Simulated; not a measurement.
# O7SrAl2B2, r2SCAN: a self-consistent calculation at fixed positions

Program: an electronic-structure code (development build), plane waves with its own PAW datasets. The cell matches entry 1521340 of the Crystallography Open Database, at 1.004 times its volume per atom.

## Input

Lengths are in Å, energies in eV and positions fractional. Keys for the starting density, mixing and convergence are left out.

```yaml
crystal:
  lattice:
    - [2.4549, 4.252005, 0.0]
    - [-2.4549, 4.252005, 0.0]
    - [0.0, -2.834667, 7.988223]
  atoms:
    - { symbol: O, position: [0.5, 0.4999, 0.4999] }
    - { symbol: O, position: [0.3205, 0.9572, 0.7927] }
    - { symbol: O, position: [0.515, 0.3205, 0.7927] }
    - { symbol: O, position: [0.9572, 0.515, 0.7927] }
    - { symbol: O, position: [0.485, 0.0428, 0.2073] }
    - { symbol: O, position: [0.0428, 0.6795, 0.2073] }
    - { symbol: O, position: [0.6795, 0.485, 0.2073] }
    - { symbol: Sr, position: [0.0, 0.0, 0.0] }
    - { symbol: Al, position: [0.5704, 0.5703, 0.7111] }
    - { symbol: Al, position: [0.4296, 0.4297, 0.2889] }
    - { symbol: B, position: [0.7353, 0.7352, 0.2058] }
    - { symbol: B, position: [0.2647, 0.2648, 0.7942] }
kpoints:
  mp_grid: { grid: [4, 4, 3], shift: [0.0, 0.0, 0.0] }
magnetization:
  spin_polarized: false
scf:
  occupations: { method: fermi_dirac, width: 0.037 }
  lower_state_search: "off"
hamiltonian:
  pseudopotentials: { kind: paw }
  xc: r2scan
basis:
  ecutwfc: 500
```

## Result

- Free energy: -8947.3294 eV per cell, -745.6108 eV per atom (its zero depends on the PAW datasets)
- Energy extrapolated to zero smearing: -8947.3294 eV per cell
- Valence electrons: 64
- k-points at the start of the run: 26
- Spin: not polarised

Electrons near each atom are the smooth valence density's integral over a sphere (radii in Å: O 0.95, Sr 1.40, Al 1.40, B 1.15). The spheres may overlap, only waves up to 11 Å⁻¹ are summed, and the values aren't ionic charges.

| Atom | Electrons |
|---|---|
| O 1 | 5.90 |
| O 2 | 5.98 |
| O 3 | 5.98 |
| O 4 | 5.98 |
| O 5 | 5.98 |
| O 6 | 5.98 |
| O 7 | 5.98 |
| Sr 8 | 8.01 |
| Al 9 | 4.89 |
| Al 10 | 4.90 |
| B 11 | 5.12 |
| B 12 | 5.12 |

Long-wave Fourier components of the smooth valence density, as its integral over the cell times exp(-iG·r), in electrons:

| h k l | d, Å | Re | Im |
|---|---|---|---|
| 0 0 1 | 7.988 | 12.1 | 0.00 |
| 0 1 0 | 4.187 | -6.22 | 0.00 |
| 1 0 0 | 4.187 | -6.21 | 0.00 |
| 1 1 -1 | 4.187 | -6.21 | 0.00 |
| 0 1 -1 | 4.007 | 2.85 | 0.00 |
| 1 0 -1 | 4.007 | 2.85 | 0.00 |
| 1 1 0 | 4.007 | 2.85 | 0.00 |
| 0 0 2 | 3.994 | -20.0 | 0.01 |
| 0 1 1 | 3.467 | 16.7 | 0.01 |
| 1 0 1 | 3.467 | 16.7 | 0.00 |
| 1 1 -2 | 3.467 | 16.7 | 0.00 |
| 0 1 -2 | 3.181 | 0.77 | 0.00 |
| 1 0 -2 | 3.181 | 0.77 | 0.01 |
| 1 1 1 | 3.181 | 0.77 | -0.01 |

This state isn't known to be the ground state.
